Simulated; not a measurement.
# Ba2Ti2O6, r2SCAN +U: a self-consistent calculation at fixed positions

Program: an electronic-structure code (development build), plane waves with its own PAW datasets. The cell matches entry 9014074 of the Crystallography Open Database, at 1.048 times its volume per atom.

## Input

Lengths are in Å, energies in eV and positions fractional. Keys for the starting density, mixing and convergence are left out.

```yaml
crystal:
  lattice:
    - [4.07835981, 4.06805833, 0.0]
    - [4.05777717, -4.06805833, 0.0]
    - [0.01029132, 0.010271, 4.06803801]
  atoms:
    - { symbol: Ba, position: [0.0, 0.0, 0.0] }
    - { symbol: Ba, position: [0.5, 0.5, 0.0] }
    - { symbol: Ti, position: [0.487, 0.0, 0.487] }
    - { symbol: Ti, position: [0.987, 0.5, 0.487] }
    - { symbol: O, position: [0.0092, 0.5, 0.0189] }
    - { symbol: O, position: [0.5092, 0.0, 0.0189] }
    - { symbol: O, position: [0.26405, 0.75485, 0.5092] }
    - { symbol: O, position: [0.76405, 0.25485, 0.5092] }
    - { symbol: O, position: [0.26405, 0.24515, 0.5092] }
    - { symbol: O, position: [0.76405, 0.74515, 0.5092] }
kpoints:
  mp_grid: { grid: [3, 3, 5], shift: [0.5, 0.0, 0.5] }
magnetization:
  spin_polarized: true
scf:
  occupations: { method: gaussian, width: 0.092 }
hamiltonian:
  pseudopotentials: { kind: paw }
  xc: r2scan
  hubbard:
    projectors: all-electron-ortho-atomic
    sites: [{ species: Ti, l: d, u_eff: 6.99 }]
basis:
  ecutwfc: 500
```

## Result

- Free energy: -20356.0595 eV per cell, -2035.6059 eV per atom (its zero depends on the PAW datasets)
- Energy extrapolated to zero smearing: -20356.0595 eV per cell
- Valence electrons: 80
- k-points at the start of the run: 16
- Spin: collinear, with every site's spin moment under 0.01 μB

Electrons near each atom are the smooth valence density's integral over a sphere (radii in Å: Ba 1.40, Ti 1.40, O 0.95). The spheres may overlap, only waves up to 11 Å⁻¹ are summed, and the values aren't ionic charges.

| Atom | Electrons |
|---|---|
| Ba 1 | 7.41 |
| Ba 2 | 7.41 |
| Ti 3 | 11.44 |
| Ti 4 | 11.44 |
| O 5 | 5.76 |
| O 6 | 5.76 |
| O 7 | 5.76 |
| O 8 | 5.76 |
| O 9 | 5.76 |
| O 10 | 5.76 |

Long-wave Fourier components of the smooth valence density, as its integral over the cell times exp(-iG·r), in electrons:

| h k l | d, Å | Re | Im |
|---|---|---|---|
| 1 1 0 | 4.068 | -16.8 | -1.47 |
| 1 -1 0 | 4.068 | -16.8 | -1.47 |
| 0 0 1 | 4.068 | -16.8 | -1.47 |
| 2 0 0 | 2.880 | 11.0 | 4.42 |
| 1 1 1 | 2.880 | 11.0 | 4.42 |
| 1 -1 1 | 2.880 | 11.0 | 4.42 |
| 0 2 0 | 2.873 | 10.9 | 0.00 |
| 1 1 -1 | 2.873 | 10.9 | 0.00 |
| 1 -1 -1 | 2.873 | 10.9 | 0.00 |
| 2 0 1 | 2.355 | 14.6 | -8.12 |
| 0 2 -1 | 2.347 | 14.8 | 2.71 |
| 0 2 1 | 2.347 | 14.8 | -2.71 |
| 2 0 -1 | 2.347 | 14.8 | -2.71 |
| 2 2 0 | 2.034 | 30.1 | -1.41 |

This state isn't known to be the ground state.
